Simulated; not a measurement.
# CuI2N2, a composed functional: a self-consistent calculation at fixed positions

Program: an electronic-structure code (development build), plane waves with its own PAW datasets. The cell is a known structure type with other elements put in, then strained and with its atoms displaced. It was generated, and needn't be a real material.

## Input

Lengths are in Å, energies in eV and positions fractional. Keys for the starting density, mixing and convergence are left out.

```yaml
crystal:
  lattice:
    - [-0.030651, 4.097933, 0.022717]
    - [3.955627, -0.030651, -0.055431]
    - [2.060389, 1.993519, -7.06956]
  atoms:
    - { symbol: Cu, position: [0.022418, 0.053971, 0.978256], spin: 1.0 }
    - { symbol: I, position: [0.367482, 0.352832, 0.315917] }
    - { symbol: I, position: [0.660388, 0.661366, 0.67772] }
    - { symbol: "N", position: [0.153554, 0.1236, 0.727178] }
    - { symbol: "N", position: [0.814372, 0.871396, 0.31719] }
kpoints:
  mp_grid: { grid: [5, 5, 3], shift: [0, 0, 0] }
magnetization:
  spin_polarized: true
scf:
  occupations: { method: fermi_dirac, width: 0.0336 }
hamiltonian:
  pseudopotentials: { kind: paw }
  xc:
    exchange: pbe
    correlation: pbe
    exx: { coeff: 0.238, omega: 0.149 }
basis:
  ecutwfc: 420
```

## Result

- Free energy: -22415.7007 eV per cell, -4483.1401 eV per atom (its zero depends on the PAW datasets)
- Energy extrapolated to zero smearing: -22415.6989 eV per cell
- Valence electrons: 63
- k-points at the start of the run: 38
- Spin: collinear
- Total spin moment of the cell: about 0.6 μB

Electrons near each atom are the smooth valence density's integral over a sphere (radii in Å: Cu 1.40, I 1.40, N 1.02). The spheres may overlap, only waves up to 11 Å⁻¹ are summed, and the values aren't ionic charges. The spin moments are the program's own, from other spheres that don't overlap.

| Atom | Electrons | Spin moment, μB |
|---|---|---|
| Cu 1 | 18.54 | -0.11 |
| I 2 | 14.87 | -0.05 |
| I 3 | 14.85 | 0.26 |
| N 4 | 4.41 | -0.68 |
| N 5 | 4.26 | 1.07 |

Long-wave Fourier components of the smooth valence density, as its integral over the cell times exp(-iG·r), in electrons:

| h k l | d, Å | Re | Im |
|---|---|---|---|
| 0 0 1 | 7.051 | 2.41 | 2.58 |
| 1 0 0 | 3.946 | 4.91 | -0.67 |
| 1 0 1 | 3.923 | 10.1 | 0.58 |
| 0 1 1 | 3.835 | 7.08 | -3.24 |
| 0 1 0 | 3.780 | 6.84 | -4.65 |
| 0 0 2 | 3.525 | -5.67 | 5.32 |
| 1 0 -1 | 3.106 | 27.9 | -7.80 |
| 1 0 2 | 3.072 | 29.2 | 2.06 |
| 0 1 2 | 3.068 | 28.7 | 0.68 |
| 0 1 -1 | 2.985 | 26.9 | -8.83 |
| 1 -1 0 | 2.867 | 39.3 | 2.47 |
| 1 1 1 | 2.824 | 38.4 | -7.02 |
| 1 -1 -1 | 2.682 | 3.99 | 0.60 |
| 1 1 2 | 2.633 | 2.59 | -1.64 |

This state isn't known to be the ground state.
